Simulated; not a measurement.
# Pt2Sn2Ca2, r2SCAN: a self-consistent calculation at fixed positions

Program: an electronic-structure code (development build), plane waves with its own PAW datasets. The cell is a known structure type with other elements put in, at an estimated volume. It was generated, and needn't be a real material.

## Input

Lengths are in Å, energies in eV and positions fractional. Keys for the starting density, mixing and convergence are left out.

```yaml
crystal:
  lattice:
    - [-2.255398, 3.555736, 3.894138]
    - [4.510796, 0.0, 0.0]
    - [2.255398, 3.555736, -3.894138]
  atoms:
    - { symbol: Pt, position: [0.89909, 0.68259, 0.53391] }
    - { symbol: Pt, position: [0.46609, 0.68259, 0.10091] }
    - { symbol: Sn, position: [0.3206, 0.013, 0.2946] }
    - { symbol: Sn, position: [0.7054, 0.013, 0.6794] }
    - { symbol: Ca, position: [0.3058, 0.3058, 0.6942] }
    - { symbol: Ca, position: [0.8876, 0.3876, 0.1124] }
kpoints:
  mp_grid: { grid: [4, 5, 4], shift: [0.0, 0.0, 0.0] }
magnetization:
  spin_polarized: false
scf:
  occupations: { method: fermi_dirac, width: 0.0237 }
  lower_state_search: "off"
hamiltonian:
  pseudopotentials: { kind: paw }
  xc: r2scan
basis:
  ecutwfc: 500
```

## Result

- Free energy: -40799.3255 eV per cell, -6799.8876 eV per atom (its zero depends on the PAW datasets)
- Energy extrapolated to zero smearing: -40799.3220 eV per cell
- Valence electrons: 84
- k-points at the start of the run: 27
- Spin: not polarised

Electrons near each atom are the smooth valence density's integral over a sphere (radii in Å: Pt 1.40, Sn 1.40, Ca 1.40). The spheres may overlap, only waves up to 11 Å⁻¹ are summed, and the values aren't ionic charges.

| Atom | Electrons |
|---|---|
| Pt 1 | 17.13 |
| Pt 2 | 17.13 |
| Sn 3 | 12.60 |
| Sn 4 | 12.60 |
| Ca 5 | 8.55 |
| Ca 6 | 8.50 |

Long-wave Fourier components of the smooth valence density, as its integral over the cell times exp(-iG·r), in electrons:

| h k l | d, Å | Re | Im |
|---|---|---|---|
| 0 0 1 | 5.252 | -7.39 | -4.12 |
| 1 0 0 | 5.252 | -7.39 | 4.12 |
| 0 1 0 | 3.903 | 1.29 | 11.9 |
| 1 -1 -1 | 3.903 | 1.29 | 11.9 |
| 1 0 -1 | 3.894 | -2.23 | -12.1 |
| 0 1 1 | 3.809 | -1.49 | 0.00 |
| 1 -1 0 | 3.809 | -1.49 | 0.00 |
| 1 0 1 | 3.556 | -24.2 | 0.00 |
| 0 1 -1 | 2.723 | -12.7 | -3.95 |
| 1 1 0 | 2.723 | -12.7 | -3.95 |
| 1 -1 -2 | 2.723 | -12.7 | -3.95 |
| 2 -1 -1 | 2.723 | -12.7 | -3.95 |
| 0 1 2 | 2.629 | -9.13 | 22.7 |
| 1 1 1 | 2.629 | -9.12 | -22.7 |

This state isn't known to be the ground state.
